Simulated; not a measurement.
# Ge4Be2, r2SCAN: a self-consistent calculation at fixed positions

Program: an electronic-structure code (development build), plane waves with its own PAW datasets. The cell is a known structure type with other elements put in, then strained and with its atoms displaced. It was generated, and needn't be a real material.

## Input

Lengths are in Å, energies in eV and positions fractional. Keys for the starting density, mixing and convergence are left out.

```yaml
crystal:
  lattice:
    - [-2.696063, 2.754485, 2.34398]
    - [2.713956, -2.731198, 2.337708]
    - [2.692514, 2.727648, -2.316903]
  atoms:
    - { symbol: Ge, position: [0.619721, 0.147773, 0.830121] }
    - { symbol: Ge, position: [0.161162, 0.337803, 0.479514] }
    - { symbol: Ge, position: [0.287948, 0.818547, 0.149975] }
    - { symbol: Ge, position: [0.864082, 0.687871, 0.531012] }
    - { symbol: Be, position: [0.257867, 0.295963, 0.03305] }
    - { symbol: Be, position: [0.746724, 0.746694, 0.015151] }
kpoints:
  mp_grid: { grid: [5, 5, 5], shift: [0.5, 0.5, 0.0] }
magnetization:
  spin_polarized: false
scf:
  occupations: { method: fermi_dirac, width: 0.0238 }
  lower_state_search: "off"
hamiltonian:
  pseudopotentials: { kind: paw }
  xc: r2scan
basis:
  ecutwfc: 500
```

## Result

- Free energy: -17392.9500 eV per cell, -2898.8250 eV per atom (its zero depends on the PAW datasets)
- Energy extrapolated to zero smearing: -17392.9478 eV per cell
- Valence electrons: 60
- k-points at the start of the run: 63
- Spin: not polarised

Electrons near each atom are the smooth valence density's integral over a sphere (radii in Å: Ge 1.40, Be 1.31). The spheres may overlap, only waves up to 11 Å⁻¹ are summed, and the values aren't ionic charges.

| Atom | Electrons |
|---|---|
| Ge 1 | 13.33 |
| Ge 2 | 13.40 |
| Ge 3 | 13.48 |
| Ge 4 | 13.38 |
| Be 5 | 2.67 |
| Be 6 | 2.60 |

Long-wave Fourier components of the smooth valence density, as its integral over the cell times exp(-iG·r), in electrons:

| h k l | d, Å | Re | Im |
|---|---|---|---|
| 1 -1 0 | 3.852 | -9.80 | -3.75 |
| 0 0 1 | 3.847 | -7.92 | 1.12 |
| 1 0 0 | 3.578 | 2.27 | -4.07 |
| 0 1 0 | 3.553 | 0.89 | 1.95 |
| 0 1 -1 | 3.543 | 2.76 | -1.00 |
| 1 0 -1 | 3.526 | -0.17 | 2.63 |
| 1 -1 1 | 2.741 | -14.1 | -2.34 |
| 1 -1 -1 | 2.703 | -19.3 | -1.29 |
| 1 1 -1 | 2.341 | 31.4 | 3.32 |
| 1 0 1 | 2.177 | -25.8 | -4.15 |
| 2 -1 0 | 2.173 | 22.3 | 2.33 |
| 1 -2 1 | 2.163 | 22.0 | 1.72 |
| 0 1 1 | 2.162 | 19.9 | 2.10 |
| 1 -2 0 | 2.156 | -23.5 | -1.93 |

This state isn't known to be the ground state.
